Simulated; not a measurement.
# Nd2Co4, a composed functional +U: a self-consistent calculation at fixed positions

Program: an electronic-structure code (development build), plane waves with its own PAW datasets. The cell is a slab in vacuum. It was generated, and needn't be a real material.

## Input

Lengths are in Å, energies in eV and positions fractional. Keys for the starting density, mixing and convergence are left out.

```yaml
crystal:
  lattice:
    - [5.14687, 0.0, 0.0]
    - [-2.582138, 4.456334, 0.0]
    - [0.0, 0.0, 19.6416526]
  atoms:
    - { symbol: Nd, position: [0.201493, 0.854672, 0.51006857] }
    - { symbol: Nd, position: [0.535641, 0.485234, 0.56724619] }
    - { symbol: Co, position: [0.669813, 0.799723, 0.43275381] }
    - { symbol: Co, position: [0.842533, 0.145633, 0.54328683] }
    - { symbol: Co, position: [0.708943, 0.312929, 0.43782579] }
    - { symbol: Co, position: [0.17381, 0.325937, 0.43521236] }
kpoints:
  mp_grid: { grid: [4, 4, 1], shift: [0.0, 0.5, 0.0] }
magnetization:
  spin_polarized: false
scf:
  occupations: { method: fermi_dirac }
hamiltonian:
  pseudopotentials: { kind: paw }
  xc: { exchange: r2scan, correlation: pbesol }
  hubbard:
    projectors: all-electron-ortho-atomic
    sites:
      - { species: Co, l: d, u_eff: 4.38 }
      - { species: Nd, l: f, u_eff: 5.33 }
efield:
  axis: 3
  dipole_correction: true
basis:
  ecutwfc: 500
```

## Result

- Free energy: -35226.4092 eV per cell, -5871.0682 eV per atom (its zero depends on the PAW datasets)
- Energy extrapolated to zero smearing: -35226.3134 eV per cell
- Valence electrons: 96
- k-points at the start of the run: 8
- Spin: not polarised

Electrons near each atom are the smooth valence density's integral over a sphere (radii in Å: Nd 1.40, Co 1.39). The spheres may overlap, only waves up to 11 Å⁻¹ are summed, and the values aren't ionic charges.

| Atom | Electrons |
|---|---|
| Nd 1 | 11.75 |
| Nd 2 | 11.74 |
| Co 3 | 16.43 |
| Co 4 | 16.57 |
| Co 5 | 16.53 |
| Co 6 | 16.47 |

Eigenvalues of the Hubbard occupation matrices (for one spin):

- Nd 1 4f: 0.00 0.00 0.01 0.01 0.01 0.82 0.97
- Nd 2 4f: 0.00 0.00 0.00 0.01 0.01 0.90 0.95
- Co 3 3d: 0.15 0.89 0.94 0.97 0.98
- Co 4 3d: 0.33 0.81 0.93 0.95 0.96
- Co 5 3d: 0.22 0.87 0.92 0.96 0.97
- Co 6 3d: 0.17 0.89 0.94 0.96 0.97

Long-wave Fourier components of the smooth valence density, as its integral over the cell times exp(-iG·r), in electrons:

| h k l | d, Å | Re | Im |
|---|---|---|---|
| 0 0 1 | 19.642 | -88.9 | -9.02 |
| 0 0 2 | 9.821 | 69.4 | 16.1 |
| 0 0 3 | 6.547 | -42.3 | -19.7 |
| 0 0 4 | 4.910 | 13.4 | 19.0 |
| 1 -1 0 | 4.461 | 5.52 | 16.9 |
| 0 1 0 | 4.456 | -2.40 | -17.7 |
| 1 0 0 | 4.453 | -2.33 | 19.3 |
| 1 -1 1 | 4.350 | -0.68 | -16.4 |
| 1 -1 -1 | 4.350 | -7.77 | -14.4 |
| 0 1 1 | 4.346 | -0.16 | 18.3 |
| 0 1 -1 | 4.346 | 2.90 | 14.4 |
| 1 0 1 | 4.343 | 3.25 | -17.3 |
| 1 0 -1 | 4.343 | -0.35 | -17.9 |
| 1 -1 2 | 4.061 | -5.26 | 13.3 |

A later search on this cell and these settings reached a state 2.6 meV per atom lower, so the state above isn't the ground state.
